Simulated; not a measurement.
# Cl2O4H4Nd2Pr2Se8Ge2K2, PBEsol: a self-consistent calculation at fixed positions

Program: an electronic-structure code (development build), plane waves with its own PAW datasets. The cell is a stack of two films. It was generated, and needn't be a real material.

## Input

Lengths are in Å, energies in eV and positions fractional. Keys for the starting density, mixing and convergence are left out.

```yaml
crystal:
  lattice:
    - [6.764787, 0.011555, -0.00872]
    - [-1.077995, 6.599024, -0.013967]
    - [-0.015118, -0.028058, 11.936801]
  atoms:
    - { symbol: Cl, position: [0.219218, 0.486131, 0.241312] }
    - { symbol: Cl, position: [0.730102, 0.586177, 0.241803] }
    - { symbol: O, position: [0.744047, 0.274168, 0.062611] }
    - { symbol: O, position: [0.496302, 0.881623, 0.166498] }
    - { symbol: H, position: [0.839398, 0.395012, 0.105639] }
    - { symbol: H, position: [0.402221, 0.790797, 0.11946] }
    - { symbol: Nd, position: [0.40698, 0.218089, 0.130035] }
    - { symbol: Nd, position: [0.829672, 0.959056, 0.108865] }
    - { symbol: O, position: [0.121387, 0.989076, 0.198783] }
    - { symbol: O, position: [0.108674, 0.227632, 0.016548] }
    - { symbol: H, position: [0.130082, 0.830288, 0.207552] }
    - { symbol: H, position: [0.113581, 0.363969, 0.018285] }
    - { symbol: Pr, position: [0.782217, 0.017167, 0.812392] }
    - { symbol: Pr, position: [0.355998, 0.502639, 0.748513] }
    - { symbol: Se, position: [0.650836, 0.26485, 0.616886] }
    - { symbol: Se, position: [0.467196, 0.755558, 0.927539] }
    - { symbol: Se, position: [0.504234, 0.27255, 0.942532] }
    - { symbol: Se, position: [0.621128, 0.784091, 0.628228] }
    - { symbol: Se, position: [0.12988, 0.535265, 0.531774] }
    - { symbol: Se, position: [0.41263, 0.037402, 0.325652] }
    - { symbol: Se, position: [0.175835, 0.109234, 0.722192] }
    - { symbol: Se, position: [0.963029, 0.591338, 0.828914] }
    - { symbol: Ge, position: [0.853516, 0.561247, 0.641956] }
    - { symbol: Ge, position: [0.269027, 0.037668, 0.906771] }
    - { symbol: K, position: [0.016679, 0.024176, 0.464059] }
    - { symbol: K, position: [0.533488, 0.508978, 0.391982] }
kpoints:
  mp_grid: { grid: [3, 3, 2], shift: [0.0, 0.5, 0.0] }
magnetization:
  spin_polarized: false
scf:
  occupations: { method: fermi_dirac }
  lower_state_search: "off"
hamiltonian:
  pseudopotentials: { kind: paw }
  xc: pbesol
basis:
  ecutwfc: 420
```

## Result

- Free energy: -87526.8864 eV per cell, -3366.4187 eV per atom (its zero depends on the PAW datasets)
- Energy extrapolated to zero smearing: -87525.8452 eV per cell
- Valence electrons: 270
- k-points at the start of the run: 10
- Spin: not polarised

Electrons near each atom are the smooth valence density's integral over a sphere (radii in Å: Cl 1.28, O 0.95, H 0.66, Nd 1.40, Pr 1.40, Se 1.40, Ge 1.40, K 1.40). The spheres may overlap, only waves up to 11 Å⁻¹ are summed, and the values aren't ionic charges.

| Atom | Electrons |
|---|---|
| Cl 1 | 6.22 |
| Cl 2 | 6.32 |
| O 3 | 5.77 |
| O 4 | 5.80 |
| H 5 | 0.80 |
| H 6 | 1.02 |
| Nd 7 | 11.88 |
| Nd 8 | 11.57 |
| O 9 | 5.74 |
| O 10 | 5.88 |
| H 11 | 0.80 |
| H 12 | 1.23 |
| Pr 13 | 10.43 |
| Pr 14 | 10.51 |
| Se 15 | 15.12 |
| Se 16 | 15.15 |
| Se 17 | 15.71 |
| Se 18 | 15.18 |
| Se 19 | 15.04 |
| Se 20 | 14.96 |
| Se 21 | 15.16 |
| Se 22 | 15.05 |
| Ge 23 | 13.35 |
| Ge 24 | 13.41 |
| K 25 | 7.83 |
| K 26 | 8.14 |

Long-wave Fourier components of the smooth valence density, as its integral over the cell times exp(-iG·r), in electrons:

| h k l | d, Å | Re | Im |
|---|---|---|---|
| 0 0 1 | 11.937 | 19.5 | 39.2 |
| 1 0 0 | 6.678 | -28.1 | -7.60 |
| 0 1 0 | 6.601 | 10.8 | -14.1 |
| 0 0 2 | 5.968 | -10.7 | -16.4 |
| 1 0 -1 | 5.836 | -5.93 | -24.2 |
| 1 0 1 | 5.820 | -27.4 | 3.83 |
| 0 1 -1 | 5.788 | 35.4 | 5.34 |
| 0 1 1 | 5.765 | 22.7 | -34.8 |
| 1 -1 0 | 5.121 | 6.02 | -21.1 |
| 1 -1 1 | 4.708 | 4.53 | -5.08 |
| 1 -1 -1 | 4.704 | 8.83 | -3.81 |
| 1 0 -2 | 4.457 | -37.6 | 14.6 |
| 1 0 2 | 4.443 | 28.1 | -7.67 |
| 0 1 -2 | 4.437 | 1.56 | -18.3 |

This state isn't known to be the ground state.
